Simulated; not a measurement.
# Pt10Sr, PBE: a self-consistent calculation at fixed positions

Program: an electronic-structure code (development build), plane waves with its own PAW datasets. The cell is a crystal's, with a point defect. It was generated, and needn't be a real material.

## Input

Lengths are in Å, energies in eV and positions fractional. Keys for the starting density, mixing and convergence are left out.

```yaml
crystal:
  lattice:
    - [5.403291, -0.010627, -0.019839]
    - [-2.710849, 4.721663, 0.014093]
    - [-0.032083, 0.007794, 8.774541]
  atoms:
    - { symbol: Pt, position: [0.449727, 0.023789, 0.238601] }
    - { symbol: Pt, position: [0.476462, 0.965441, 0.74619] }
    - { symbol: Pt, position: [0.428882, 0.435894, 0.247212] }
    - { symbol: Pt, position: [0.517564, 0.509868, 0.785496] }
    - { symbol: Pt, position: [0.969622, 0.515959, 0.237785] }
    - { symbol: Pt, position: [0.980189, 0.484993, 0.741407] }
    - { symbol: Pt, position: [0.286449, 0.676476, 0.985892] }
    - { symbol: Pt, position: [0.361201, 0.71367, 0.506504] }
    - { symbol: Pt, position: [0.646837, 0.3708, 0.990841] }
    - { symbol: Pt, position: [0.649153, 0.337331, 0.525377] }
    - { symbol: Sr, position: [0.99589, 0.967163, 0.485348] }
kpoints:
  mp_grid: { grid: [4, 4, 2], shift: [0.0, 0.0, 0.0] }
magnetization:
  spin_polarized: false
scf:
  occupations: { method: fermi_dirac }
  lower_state_search: "off"
hamiltonian:
  pseudopotentials: { kind: paw }
  xc: pbe
basis:
  ecutwfc: 420
```

## Result

- Free energy: -128772.0468 eV per cell, -11706.5497 eV per atom (its zero depends on the PAW datasets)
- Energy extrapolated to zero smearing: -128771.8573 eV per cell
- Valence electrons: 190
- k-points at the start of the run: 20
- Spin: not polarised

Electrons near each atom are the smooth valence density's integral over a sphere (radii in Å: Pt 1.40, Sr 1.40). The spheres may overlap, only waves up to 11 Å⁻¹ are summed, and the values aren't ionic charges.

| Atom | Electrons |
|---|---|
| Pt 1 | 17.15 |
| Pt 2 | 17.22 |
| Pt 3 | 17.13 |
| Pt 4 | 17.38 |
| Pt 5 | 16.98 |
| Pt 6 | 17.19 |
| Pt 7 | 17.01 |
| Pt 8 | 17.06 |
| Pt 9 | 17.27 |
| Pt 10 | 17.09 |
| Sr 11 | 8.13 |

Long-wave Fourier components of the smooth valence density, as its integral over the cell times exp(-iG·r), in electrons:

| h k l | d, Å | Re | Im |
|---|---|---|---|
| 0 0 1 | 8.774 | -3.50 | 4.64 |
| 0 1 0 | 4.716 | -48.4 | 1.93 |
| 1 -1 0 | 4.696 | -47.5 | -18.2 |
| 1 0 0 | 4.681 | -49.6 | -8.51 |
| 0 0 2 | 4.387 | -20.6 | -1.01 |
| 0 1 1 | 4.157 | -21.8 | -4.54 |
| 1 -1 -1 | 4.153 | 4.78 | 2.29 |
| 0 1 -1 | 4.151 | -6.67 | 3.01 |
| 1 0 -1 | 4.139 | 5.15 | 1.39 |
| 1 -1 1 | 4.128 | -10.8 | -8.01 |
| 1 0 1 | 4.120 | -13.6 | -7.09 |
| 1 -1 -2 | 3.218 | 8.70 | -8.46 |
| 0 1 2 | 3.215 | 0.97 | 5.18 |
| 1 0 -2 | 3.210 | -0.49 | 6.65 |

This state isn't known to be the ground state.
